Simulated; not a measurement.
# F2P2S6, r2SCAN: a self-consistent calculation at fixed positions

Program: an electronic-structure code (development build), plane waves with its own PAW datasets. The cell is a known structure type with other elements put in, then strained and with its atoms displaced. It was generated, and needn't be a real material.

## Input

Lengths are in Å, energies in eV and positions fractional. Keys for the starting density, mixing and convergence are left out.

```yaml
crystal:
  lattice:
    - [5.303633, 3.463219, -0.013797]
    - [5.230746, -3.347595, 0.014187]
    - [3.597126, 0.06068, -5.086686]
  atoms:
    - { symbol: F, position: [0.237872, 0.76343, 0.002041] }
    - { symbol: F, position: [0.753238, 0.253522, 0.99878] }
    - { symbol: P, position: [0.154616, 0.161471, 0.415262] }
    - { symbol: P, position: [0.846172, 0.851338, 0.574121] }
    - { symbol: S, position: [0.783592, 0.227758, 0.488048] }
    - { symbol: S, position: [0.223135, 0.765108, 0.503388] }
    - { symbol: S, position: [0.205835, 0.191636, 0.672652] }
    - { symbol: S, position: [0.80594, 0.793417, 0.331605] }
    - { symbol: S, position: [0.322092, 0.321125, 0.060514] }
    - { symbol: S, position: [0.676502, 0.682189, 0.942435] }
kpoints:
  mp_grid: { grid: [4, 4, 4], shift: [0.0, 0.5, 0.5] }
magnetization:
  spin_polarized: false
scf:
  occupations: { method: cold, width: 0.0549 }
  lower_state_search: "off"
hamiltonian:
  pseudopotentials: { kind: paw }
  xc: r2scan
basis:
  ecutwfc: 500
```

## Result

- Free energy: -8565.8559 eV per cell, -856.5856 eV per atom (its zero depends on the PAW datasets)
- Energy extrapolated to zero smearing: -8565.8566 eV per cell
- Valence electrons: 60
- k-points at the start of the run: 32
- Spin: not polarised

Electrons near each atom are the smooth valence density's integral over a sphere (radii in Å: F 0.96, P 1.39, S 1.32). The spheres may overlap, only waves up to 11 Å⁻¹ are summed, and the values aren't ionic charges.

| Atom | Electrons |
|---|---|
| F 1 | 6.56 |
| F 2 | 6.56 |
| P 3 | 6.13 |
| P 4 | 6.17 |
| S 5 | 5.59 |
| S 6 | 5.48 |
| S 7 | 5.42 |
| S 8 | 5.48 |
| S 9 | 5.43 |
| S 10 | 5.31 |

Long-wave Fourier components of the smooth valence density, as its integral over the cell times exp(-iG·r), in electrons:

| h k l | d, Å | Re | Im |
|---|---|---|---|
| 1 0 0 | 5.373 | 5.16 | -0.16 |
| 0 1 0 | 5.306 | 4.44 | 0.01 |
| 0 0 1 | 5.087 | 2.26 | -0.50 |
| 1 1 1 | 5.003 | 8.79 | -0.56 |
| 1 0 1 | 4.641 | -6.69 | -0.42 |
| 0 1 1 | 4.552 | -6.63 | 0.19 |
| 1 1 0 | 4.300 | 6.93 | -0.22 |
| 1 -1 0 | 3.405 | -0.97 | -0.93 |
| 0 1 -1 | 3.161 | -6.19 | -0.31 |
| 1 0 -1 | 3.160 | -6.81 | 0.18 |
| 2 1 1 | 3.148 | 6.93 | -0.05 |
| 1 1 2 | 3.114 | 18.4 | 0.02 |
| 1 2 1 | 3.093 | 7.14 | -0.34 |
| 2 0 1 | 2.846 | -3.64 | -0.97 |

This state isn't known to be the ground state.
